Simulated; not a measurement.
# Cs3GaAs6, r2SCAN0: a self-consistent calculation at fixed positions

Program: an electronic-structure code (development build), plane waves with its own PAW datasets. The cell is a known structure type with other elements put in, at an estimated volume. It was generated, and needn't be a real material.

## Input

Lengths are in Å, energies in eV and positions fractional. Keys for the starting density, mixing and convergence are left out.

```yaml
crystal:
  lattice:
    - [0.0, 5.160912, 5.160912]
    - [5.160912, 0.0, 5.160912]
    - [5.160912, 5.160912, 0.0]
  atoms:
    - { symbol: Cs, position: [0.75, 0.75, 0.75] }
    - { symbol: Cs, position: [0.25, 0.25, 0.25] }
    - { symbol: Cs, position: [0.0, 0.0, 0.0] }
    - { symbol: Ga, position: [0.5, 0.5, 0.5] }
    - { symbol: As, position: [0.2965, 0.7035, 0.7035] }
    - { symbol: As, position: [0.7035, 0.2965, 0.7035] }
    - { symbol: As, position: [0.7035, 0.2965, 0.2965] }
    - { symbol: As, position: [0.2965, 0.7035, 0.2965] }
    - { symbol: As, position: [0.7035, 0.7035, 0.2965] }
    - { symbol: As, position: [0.2965, 0.2965, 0.7035] }
kpoints:
  mp_grid: { grid: [2, 2, 2], shift: [0, 0, 0] }
magnetization:
  spin_polarized: false
scf:
  occupations: { method: fermi_dirac }
hamiltonian:
  pseudopotentials: { kind: paw }
  xc: r2scan0
basis:
  ecutwfc: 500
```

## Result

The hybrid ran on the mesh above. Its free energy and density were then corrected to a 3×3×3 mesh, by adding the change that an r2SCAN run showed between the two meshes.

- Free energy: -50019.5650 eV per cell, -5001.9565 eV per atom (its zero depends on the PAW datasets)
- Valence electrons: 130
- k-points at the start of the run: 3
- Spin: not polarised

Electrons near each atom are the smooth valence density's integral over a sphere (radii in Å: Cs 1.40, Ga 1.40, As 1.40). The spheres may overlap, only waves up to 11 Å⁻¹ are summed, and the values aren't ionic charges.

| Atom | Electrons |
|---|---|
| Cs 1 | 6.72 |
| Cs 2 | 6.72 |
| Cs 3 | 6.78 |
| Ga 4 | 14.43 |
| As 5 | 14.14 |
| As 6 | 14.14 |
| As 7 | 14.14 |
| As 8 | 14.14 |
| As 9 | 14.14 |
| As 10 | 14.14 |

Long-wave Fourier components of the smooth valence density, as its integral over the cell times exp(-iG·r), in electrons:

| h k l | d, Å | Re | Im |
|---|---|---|---|
| 0 0 1 | 5.959 | -28.2 | 0.00 |
| 0 1 0 | 5.959 | -28.2 | 0.00 |
| 1 0 0 | 5.959 | -28.2 | 0.00 |
| 1 1 1 | 5.959 | -28.2 | 0.00 |
| 0 1 1 | 5.161 | 35.1 | 0.00 |
| 1 0 1 | 5.161 | 35.1 | 0.00 |
| 1 1 0 | 5.161 | 35.1 | 0.00 |
| 0 1 -1 | 3.649 | 7.23 | 0.00 |
| 1 0 -1 | 3.649 | 7.23 | 0.00 |
| 1 1 2 | 3.649 | 7.23 | 0.00 |
| 1 2 1 | 3.649 | 7.23 | 0.00 |
| 1 -1 0 | 3.649 | 7.23 | 0.00 |
| 2 1 1 | 3.649 | 7.23 | 0.00 |
| 0 1 2 | 3.112 | -2.04 | 0.00 |

This state isn't known to be the ground state.
